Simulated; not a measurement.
# Mo2O6Cs2, r2SCAN: a self-consistent calculation at fixed positions

Program: an electronic-structure code (development build), plane waves with its own PAW datasets. The cell is a known structure type with other elements put in, at an estimated volume. It was generated, and needn't be a real material.

## Input

Lengths are in Å, energies in eV and positions fractional. Keys for the starting density, mixing and convergence are left out.

```yaml
crystal:
  lattice:
    - [3.99153653, 0.0, 0.0]
    - [0.0, 3.99153653, 0.0]
    - [0.0, 0.0, 7.98307306]
  atoms:
    - { symbol: Mo, position: [0.0, 0.0, 0.0], spin: 1.0 }
    - { symbol: Mo, position: [0.0, 0.0, 0.5], spin: -1.0 }
    - { symbol: O, position: [0.5, 0.0, 0.0] }
    - { symbol: O, position: [0.5, 0.0, 0.5] }
    - { symbol: O, position: [0.0, 0.5, 0.0] }
    - { symbol: O, position: [0.0, 0.5, 0.5] }
    - { symbol: O, position: [0.0, 0.0, 0.25] }
    - { symbol: O, position: [0.0, 0.0, 0.75] }
    - { symbol: Cs, position: [0.5, 0.5, 0.25] }
    - { symbol: Cs, position: [0.5, 0.5, 0.75] }
kpoints:
  mp_grid: { grid: [5, 5, 3], shift: [0.5, 0.5, 0.5] }
magnetization:
  spin_polarized: true
scf:
  occupations: { method: fermi_dirac, width: 0.0134 }
hamiltonian:
  pseudopotentials: { kind: paw }
  xc: r2scan
basis:
  ecutwfc: 500
```

## Result

- Free energy: -24721.8944 eV per cell, -2472.1894 eV per atom (its zero depends on the PAW datasets)
- Energy extrapolated to zero smearing: -24721.8930 eV per cell
- Valence electrons: 82
- k-points at the start of the run: 12
- Spin: collinear
- Total spin moment of the cell: about 0.0 μB

Electrons near each atom are the smooth valence density's integral over a sphere (radii in Å: Mo 1.40, O 0.95, Cs 1.40). The spheres may overlap, only waves up to 11 Å⁻¹ are summed, and the values aren't ionic charges. The spin moments are the program's own, from other spheres that don't overlap.

| Atom | Electrons | Spin moment, μB |
|---|---|---|
| Mo 1 | 13.14 | 0.13 |
| Mo 2 | 13.14 | -0.13 |
| O 3 | 5.75 | -0.01 |
| O 4 | 5.75 | 0.01 |
| O 5 | 5.75 | -0.01 |
| O 6 | 5.75 | 0.01 |
| O 7 | 5.76 | 0.00 |
| O 8 | 5.76 | 0.00 |
| Cs 9 | 6.90 | 0.00 |
| Cs 10 | 6.90 | 0.00 |

Long-wave Fourier components of the smooth valence density, as its integral over the cell times exp(-iG·r), in electrons:

| h k l | d, Å | Re | Im |
|---|---|---|---|
| 0 0 2 | 3.991 | 19.6 | 0.00 |
| 0 1 0 | 3.991 | 19.6 | 0.00 |
| 1 0 0 | 3.991 | 19.6 | 0.00 |
| 0 1 2 | 2.822 | 10.7 | 0.00 |
| 0 1 -2 | 2.822 | 10.7 | 0.00 |
| 1 0 2 | 2.822 | 10.7 | 0.00 |
| 1 0 -2 | 2.822 | 10.7 | 0.00 |
| 1 1 0 | 2.822 | 10.7 | 0.00 |
| 1 -1 0 | 2.822 | 10.7 | 0.00 |
| 1 1 2 | 2.304 | -13.5 | 0.00 |
| 1 1 -2 | 2.304 | -13.5 | 0.00 |
| 1 -1 2 | 2.304 | -13.5 | 0.00 |
| 1 -1 -2 | 2.304 | -13.5 | 0.00 |
| 0 0 4 | 1.996 | 28.0 | 0.00 |

This state isn't known to be the ground state.
